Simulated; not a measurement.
# CrF6K2Na, LDA: a self-consistent calculation at fixed positions

Program: an electronic-structure code (development build), plane waves with its own PAW datasets. The cell matches entry 1518171 of the Crystallography Open Database, at 1.036 times its volume per atom.

## Input

Lengths are in Å, energies in eV and positions fractional. Keys for the starting density, mixing and convergence are left out.

```yaml
crystal:
  lattice:
    - [0.0, 4.18714947, 4.18714947]
    - [4.18714947, 0.0, 4.18714947]
    - [4.18714947, 4.18714947, 0.0]
  atoms:
    - { symbol: Cr, position: [0.0, 0.0, 0.0] }
    - { symbol: F, position: [0.7707, 0.2293, 0.2293] }
    - { symbol: F, position: [0.2293, 0.7707, 0.2293] }
    - { symbol: F, position: [0.2293, 0.7707, 0.7707] }
    - { symbol: F, position: [0.7707, 0.2293, 0.7707] }
    - { symbol: F, position: [0.2293, 0.2293, 0.7707] }
    - { symbol: F, position: [0.7707, 0.7707, 0.2293] }
    - { symbol: K, position: [0.25, 0.25, 0.25] }
    - { symbol: K, position: [0.75, 0.75, 0.75] }
    - { symbol: Na, position: [0.5, 0.5, 0.5] }
kpoints:
  mp_grid: { grid: [4, 4, 4], shift: [0.0, 0.0, 0.0] }
magnetization:
  spin_polarized: false
scf:
  occupations: { method: methfessel_paxton, width: 0.1128 }
  lower_state_search: "off"
hamiltonian:
  pseudopotentials: { kind: paw }
  xc: lda
basis:
  ecutwfc: 420
```

## Result

- Free energy: -12554.1809 eV per cell, -1255.4181 eV per atom (its zero depends on the PAW datasets)
- Energy extrapolated to zero smearing: -12554.1626 eV per cell
- Valence electrons: 83
- k-points at the start of the run: 8
- Spin: not polarised

Electrons near each atom are the smooth valence density's integral over a sphere (radii in Å: Cr 1.40, F 0.96, K 1.40, Na 1.40). The spheres may overlap, only waves up to 11 Å⁻¹ are summed, and the values aren't ionic charges.

| Atom | Electrons |
|---|---|
| Cr 1 | 14.35 |
| F 2 | 6.69 |
| F 3 | 6.69 |
| F 4 | 6.69 |
| F 5 | 6.69 |
| F 6 | 6.69 |
| F 7 | 6.69 |
| K 8 | 7.80 |
| K 9 | 7.80 |
| Na 10 | 8.48 |

Long-wave Fourier components of the smooth valence density, as its integral over the cell times exp(-iG·r), in electrons:

| h k l | d, Å | Re | Im |
|---|---|---|---|
| 0 1 0 | 4.835 | 8.80 | 0.00 |
| 1 0 0 | 4.835 | 8.80 | 0.00 |
| 0 0 1 | 4.835 | 8.80 | 0.00 |
| 1 1 1 | 4.835 | 8.80 | 0.00 |
| 0 1 1 | 4.187 | 18.5 | 0.00 |
| 1 0 1 | 4.187 | 18.5 | 0.00 |
| 1 1 0 | 4.187 | 18.5 | 0.00 |
| 1 2 1 | 2.961 | 15.5 | 0.00 |
| 1 -1 0 | 2.961 | 15.5 | 0.00 |
| 2 1 1 | 2.961 | 15.5 | 0.00 |
| 0 1 -1 | 2.961 | 15.5 | 0.00 |
| 1 0 -1 | 2.961 | 15.5 | 0.00 |
| 1 1 2 | 2.961 | 15.5 | 0.00 |
| 0 2 1 | 2.525 | 0.83 | 0.00 |

This state isn't known to be the ground state.
